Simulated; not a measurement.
# W2As4, r2SCAN with spin-orbit coupling: a self-consistent calculation at fixed positions

Program: an electronic-structure code (development build), plane waves with its own PAW datasets. The cell is a known structure type with other elements put in, then strained and with its atoms displaced. It was generated, and needn't be a real material.

## Input

Lengths are in Å, energies in eV and positions fractional. Keys for the starting density, mixing and convergence are left out.

```yaml
crystal:
  lattice:
    - [-0.049469, 3.363912, -0.014561]
    - [4.59848, -1.749916, 0.074221]
    - [-0.881302, 1.722891, -6.621071]
  atoms:
    - { symbol: W, position: [0.860774, 0.370257, 0.679485] }
    - { symbol: W, position: [0.19027, 0.587939, 0.273295] }
    - { symbol: As, position: [0.110208, 0.239728, 0.961512] }
    - { symbol: As, position: [0.840442, 0.687489, 0.015935] }
    - { symbol: As, position: [0.571426, 0.741631, 0.624767] }
    - { symbol: As, position: [0.447768, 0.194051, 0.379554] }
kpoints:
  mp_grid: { grid: [6, 4, 3], shift: [0.5, 0.5, 0.5] }
magnetization:
  noncollinear: true
  spin_orbit: true
scf:
  occupations: { method: fermi_dirac }
hamiltonian:
  pseudopotentials: { kind: paw_fr }
  xc: r2scan
basis:
  ecutwfc: 500
```

## Result

- Free energy: -40191.8716 eV per cell, -6698.6453 eV per atom (its zero depends on the PAW datasets)
- Energy extrapolated to zero smearing: -40191.8352 eV per cell
- Valence electrons: 88
- k-points at the start of the run: 36
- Spin: spinor wavefunctions, with every site's spin moment under 0.01 μB

Electrons near each atom are the smooth valence density's integral over a sphere (radii in Å: W 1.40, As 1.40). The spheres may overlap, only waves up to 11 Å⁻¹ are summed, and the values aren't ionic charges.

| Atom | Electrons |
|---|---|
| W 1 | 12.74 |
| W 2 | 12.66 |
| As 3 | 14.42 |
| As 4 | 14.56 |
| As 5 | 14.40 |
| As 6 | 14.35 |

Long-wave Fourier components of the smooth valence density, as the integral over the cell of the density times exp(-iG·r), in electrons:

| h k l | d, Å | Re | Im |
|---|---|---|---|
| 0 0 1 | 6.600 | 0.27 | 1.10 |
| 0 1 0 | 4.526 | -16.2 | -2.26 |
| 0 1 -1 | 4.009 | -1.52 | 1.86 |
| 0 1 1 | 3.506 | -3.40 | 0.69 |
| 0 0 2 | 3.300 | 7.50 | -1.20 |
| 1 -1 1 | 3.135 | 2.56 | 3.39 |
| 1 0 0 | 3.068 | 2.14 | 1.98 |
| 1 -1 0 | 3.053 | 3.93 | 1.86 |
| 1 0 1 | 3.012 | 8.98 | 3.10 |
| 0 1 -2 | 2.869 | -14.5 | -7.54 |
| 1 -1 2 | 2.652 | 31.0 | -4.68 |
| 1 0 -1 | 2.599 | 34.2 | -2.58 |
| 1 -1 -1 | 2.510 | 21.1 | -3.77 |
| 0 1 2 | 2.502 | 23.4 | 5.67 |

This state isn't known to be the ground state.
